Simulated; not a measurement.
# S4Rh2Ni, r2SCAN: a self-consistent calculation at fixed positions

Program: an electronic-structure code (development build), plane waves with its own PAW datasets. The cell is a known structure type with other elements put in, then strained and with its atoms displaced. It was generated, and needn't be a real material.

## Input

Lengths are in Å, energies in eV and positions fractional. Keys for the starting density, mixing and convergence are left out.

```yaml
crystal:
  lattice:
    - [0.028262, 3.435003, 0.047662]
    - [5.786522, -1.6698, -0.010542]
    - [2.798512, -0.049092, -5.183477]
  atoms:
    - { symbol: S, position: [0.144555, 0.240493, 0.526718] }
    - { symbol: S, position: [0.924538, 0.772777, 0.447036] }
    - { symbol: S, position: [0.648111, 0.251984, 0.037727] }
    - { symbol: S, position: [0.339866, 0.73421, 0.980338] }
    - { symbol: Rh, position: [0.724271, 0.478658, 0.283109] }
    - { symbol: Rh, position: [0.225961, 0.507104, 0.70371] }
    - { symbol: Ni, position: [0.041996, 0.996135, 0.01287] }
kpoints:
  mp_grid: { grid: [6, 4, 4], shift: [0.5, 0.0, 0.0] }
magnetization:
  spin_polarized: true
scf:
  occupations: { method: fermi_dirac }
hamiltonian:
  pseudopotentials: { kind: paw }
  xc: r2scan
basis:
  ecutwfc: 500
```

## Result

- Free energy: -22301.5999 eV per cell, -3185.9428 eV per atom (its zero depends on the PAW datasets)
- Energy extrapolated to zero smearing: -22301.5477 eV per cell
- Valence electrons: 76
- k-points at the start of the run: 48
- Spin: collinear
- Total spin moment of the cell: about 0.7 μB

Electrons near each atom are the smooth valence density's integral over a sphere (radii in Å: S 1.32, Rh 1.40, Ni 1.38). The spheres may overlap, only waves up to 11 Å⁻¹ are summed, and the values aren't ionic charges. The spin moments are the program's own, from other spheres that don't overlap.

| Atom | Electrons | Spin moment, μB |
|---|---|---|
| S 1 | 5.72 | 0.02 |
| S 2 | 5.68 | 0.02 |
| S 3 | 5.52 | 0.04 |
| S 4 | 5.56 | 0.03 |
| Rh 5 | 16.83 | -0.01 |
| Rh 6 | 16.70 | -0.02 |
| Ni 7 | 18.04 | 0.59 |

Long-wave Fourier components of the smooth valence density, as its integral over the cell times exp(-iG·r), in electrons:

| h k l | d, Å | Re | Im |
|---|---|---|---|
| 0 0 1 | 5.188 | 9.17 | -2.81 |
| 0 1 0 | 5.109 | -11.8 | -0.92 |
| 0 1 1 | 5.016 | 19.8 | -0.42 |
| 1 0 0 | 3.282 | 14.6 | -4.83 |
| 1 -1 0 | 3.228 | 11.0 | -4.89 |
| 0 1 -1 | 2.999 | 19.5 | 1.77 |
| 1 -1 -1 | 2.986 | 28.2 | -0.83 |
| 1 0 1 | 2.946 | 27.7 | -0.13 |
| 0 1 2 | 2.943 | 28.5 | 0.49 |
| 0 2 1 | 2.899 | 12.0 | -0.79 |
| 1 0 -1 | 2.629 | -11.9 | -3.68 |
| 0 0 2 | 2.594 | 3.04 | -3.29 |
| 1 1 1 | 2.557 | 0.49 | -8.82 |
| 0 2 0 | 2.555 | 23.3 | 2.25 |

This state isn't known to be the ground state.
